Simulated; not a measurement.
# ErO6MoBa2, r2SCAN: a self-consistent calculation at fixed positions

Program: an electronic-structure code (development build), plane waves with its own PAW datasets. The cell is a known structure type with other elements put in, at an estimated volume. It was generated, and needn't be a real material.

## Input

Lengths are in Å, energies in eV and positions fractional. Keys for the starting density, mixing and convergence are left out.

```yaml
crystal:
  lattice:
    - [0.0, 5.923734, 0.0]
    - [5.923734, 0.0, 0.0]
    - [2.961867, 2.961867, -4.203454]
  atoms:
    - { symbol: Er, position: [0.5, 0.5, 0.0] }
    - { symbol: O, position: [0.232, 0.232, 0.536] }
    - { symbol: O, position: [0.768, 0.768, 0.464] }
    - { symbol: Mo, position: [0.0, 0.0, 0.0] }
    - { symbol: Ba, position: [0.75, 0.25, 0.5] }
    - { symbol: Ba, position: [0.25, 0.75, 0.5] }
    - { symbol: O, position: [0.2341, 0.2341, 0.0] }
    - { symbol: O, position: [0.2341, 0.7659, 0.0] }
    - { symbol: O, position: [0.7659, 0.7659, 0.0] }
    - { symbol: O, position: [0.7659, 0.2341, 0.0] }
kpoints:
  mp_grid: { grid: [4, 4, 4], shift: [0.0, 0.0, 0.0] }
magnetization:
  spin_polarized: false
scf:
  occupations: { method: tetrahedron }
hamiltonian:
  pseudopotentials: { kind: paw }
  xc: r2scan
basis:
  ecutwfc: 500
```

## Result

- Free energy: -32418.8748 eV per cell, -3241.8875 eV per atom (its zero depends on the PAW datasets)
- Valence electrons: 92
- k-points at the start of the run: 36 (the crystal's symmetry wasn't imposed)
- Spin: not polarised

Electrons near each atom are the smooth valence density's integral over a sphere (radii in Å: Er 1.40, O 0.95, Mo 1.40, Ba 1.40). The spheres may overlap, only waves up to 11 Å⁻¹ are summed, and the values aren't ionic charges.

| Atom | Electrons |
|---|---|
| Er 1 | 20.27 |
| O 2 | 5.74 |
| O 3 | 5.74 |
| Mo 4 | 13.44 |
| Ba 5 | 7.35 |
| Ba 6 | 7.35 |
| O 7 | 5.74 |
| O 8 | 5.74 |
| O 9 | 5.74 |
| O 10 | 5.74 |

Long-wave Fourier components of the smooth valence density, as the integral over the cell of the density times exp(-iG·r), in electrons:

| h k l | d, Å | Re | Im |
|---|---|---|---|
| 0 1 0 | 4.842 | -4.21 | 0.00 |
| 0 1 1 | 4.842 | -4.20 | 0.00 |
| 1 0 0 | 4.842 | -4.21 | 0.00 |
| 1 0 1 | 4.842 | -4.20 | 0.00 |
| 0 0 1 | 4.204 | 27.0 | 0.00 |
| 1 1 1 | 4.189 | 26.9 | 0.00 |
| 1 -1 0 | 4.189 | 26.9 | 0.00 |
| 1 1 0 | 2.967 | 19.9 | 0.00 |
| 1 1 2 | 2.967 | 19.9 | 0.00 |
| 1 -1 1 | 2.967 | 19.9 | 0.00 |
| 1 -1 -1 | 2.967 | 19.9 | 0.00 |
| 0 2 1 | 2.962 | 19.8 | 0.00 |
| 2 0 1 | 2.962 | 19.8 | 0.00 |
| 0 1 2 | 2.533 | -7.80 | 0.00 |

This state isn't known to be the ground state. Spin polarisation was switched off, and a magnetic state may lie much lower.
